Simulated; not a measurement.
# O, r2SCAN: a self-consistent calculation at fixed positions

Program: an electronic-structure code (development build), plane waves with its own PAW datasets. The system is an isolated atom, molecule or cluster in a periodic box.

## Input

Lengths are in Å, energies in eV and positions fractional. Keys for the starting density, mixing and convergence are left out.

```yaml
crystal:
  lattice:
    - [10.531778, 0.0, 0.0]
    - [0.0, 11.000158, 0.0]
    - [0.0, 0.0, 8.418761]
  atoms:
    - { symbol: O, position: [0.004803, 0.292167, 0.872495] }
kpoints:
  mp_grid: { grid: [1, 1, 1], shift: [0.0, 0.0, 0.0] }
magnetization:
  spin_polarized: false
scf:
  occupations: { method: fermi_dirac, width: 0.0109 }
  lower_state_search: "off"
hamiltonian:
  pseudopotentials: { kind: paw }
  xc: r2scan
basis:
  ecutwfc: 500
```

## Result

- Free energy: -560.3039 eV per cell, -560.3039 eV per atom (its zero depends on the PAW datasets)
- Energy extrapolated to zero smearing: -560.2831 eV per cell
- Valence electrons: 6
- k-points at the start of the run: 1
- Spin: not polarised

Electrons near each atom are the smooth valence density's integral over a sphere (radii in Å: O 0.95). The spheres may overlap, only waves up to 11 Å⁻¹ are summed, and the values aren't ionic charges.

| Atom | Electrons |
|---|---|
| O 1 | 5.02 |

Long-wave Fourier components of the smooth valence density, as its integral over the cell times exp(-iG·r), in electrons:

| h k l | d, Å | Re | Im |
|---|---|---|---|
| 0 1 0 | 11.000 | -1.53 | -5.62 |
| 1 0 0 | 10.532 | 5.81 | -0.17 |
| 0 0 1 | 8.419 | 3.97 | 4.10 |
| 1 1 0 | 7.607 | -1.64 | -5.41 |
| 1 -1 0 | 7.607 | -1.31 | 5.50 |
| 0 1 1 | 6.686 | 2.84 | -4.77 |
| 0 1 -1 | 6.686 | -4.86 | -2.68 |
| 1 0 1 | 6.576 | 3.97 | 3.86 |
| 1 0 -1 | 6.576 | 3.73 | -4.09 |
| 1 1 1 | 5.644 | 2.61 | -4.71 |
| 1 1 -1 | 5.644 | -4.79 | -2.46 |
| 1 -1 1 | 5.644 | -4.63 | 2.75 |
| 1 -1 -1 | 5.644 | 2.89 | 4.54 |
| 0 2 0 | 5.500 | -4.62 | 2.70 |

This state isn't known to be the ground state.
